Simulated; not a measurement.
# S4Cs2Co2, revPBE: a self-consistent calculation at fixed positions

Program: an electronic-structure code (development build), plane waves with its own PAW datasets. The cell is a known structure type with other elements put in, then strained and with its atoms displaced. It was generated, and needn't be a real material.

## Input

Lengths are in Å, energies in eV and positions fractional. Keys for the starting density, mixing and convergence are left out.

```yaml
crystal:
  lattice:
    - [-0.000268, 0.000893, 5.368826]
    - [7.064843, -0.000326, -0.000353]
    - [3.532283, 5.904788, -2.683608]
  atoms:
    - { symbol: S, position: [0.97437, 0.257133, 0.004095] }
    - { symbol: S, position: [0.985396, 0.765564, 0.984608] }
    - { symbol: Cs, position: [0.33436, 0.648689, 0.711297] }
    - { symbol: Cs, position: [0.725996, 0.293908, 0.38981] }
    - { symbol: Co, position: [0.215278, 0.971945, 0.029145] }
    - { symbol: Co, position: [0.796214, 0.992295, 0.992618] }
    - { symbol: S, position: [0.67459, 0.839271, 0.320609] }
    - { symbol: S, position: [0.313792, 0.163291, 0.711546] }
kpoints:
  mp_grid: { grid: [4, 3, 3], shift: [0.0, 0.0, 0.5] }
magnetization:
  spin_polarized: false
scf:
  occupations: { method: fermi_dirac, width: 0.0627 }
  lower_state_search: "off"
hamiltonian:
  pseudopotentials: { kind: paw }
  xc: revpbe
basis:
  ecutwfc: 420
```

## Result

- Free energy: -25235.9149 eV per cell, -3154.4894 eV per atom (its zero depends on the PAW datasets)
- Energy extrapolated to zero smearing: -25235.8327 eV per cell
- Valence electrons: 76
- k-points at the start of the run: 19
- Spin: not polarised

Electrons near each atom are the smooth valence density's integral over a sphere (radii in Å: S 1.32, Cs 1.40, Co 1.39). The spheres may overlap, only waves up to 11 Å⁻¹ are summed, and the values aren't ionic charges.

| Atom | Electrons |
|---|---|
| S 1 | 5.35 |
| S 2 | 5.85 |
| Cs 3 | 6.72 |
| Cs 4 | 6.72 |
| Co 5 | 17.19 |
| Co 6 | 17.35 |
| S 7 | 5.20 |
| S 8 | 5.25 |

Long-wave Fourier components of the smooth valence density, as its integral over the cell times exp(-iG·r), in electrons:

| h k l | d, Å | Re | Im |
|---|---|---|---|
| 0 1 0 | 6.063 | 30.7 | 2.30 |
| 0 1 1 | 6.063 | 30.1 | 1.57 |
| 0 0 1 | 5.905 | 30.5 | 0.74 |
| 1 0 0 | 4.888 | 8.82 | 1.44 |
| 1 0 -1 | 4.887 | 6.23 | -0.64 |
| 1 -1 -1 | 4.275 | 10.1 | -2.34 |
| 1 1 0 | 4.274 | 11.4 | 0.32 |
| 0 2 1 | 3.532 | 34.3 | 4.61 |
| 1 -1 0 | 3.463 | 3.61 | 1.34 |
| 1 1 1 | 3.463 | 3.85 | 1.39 |
| 1 -1 -2 | 3.462 | 8.29 | -0.74 |
| 1 1 -1 | 3.462 | 10.3 | 0.86 |
| 0 1 -1 | 3.439 | 26.7 | 7.73 |
| 0 1 2 | 3.439 | 26.6 | -2.68 |

This state isn't known to be the ground state.
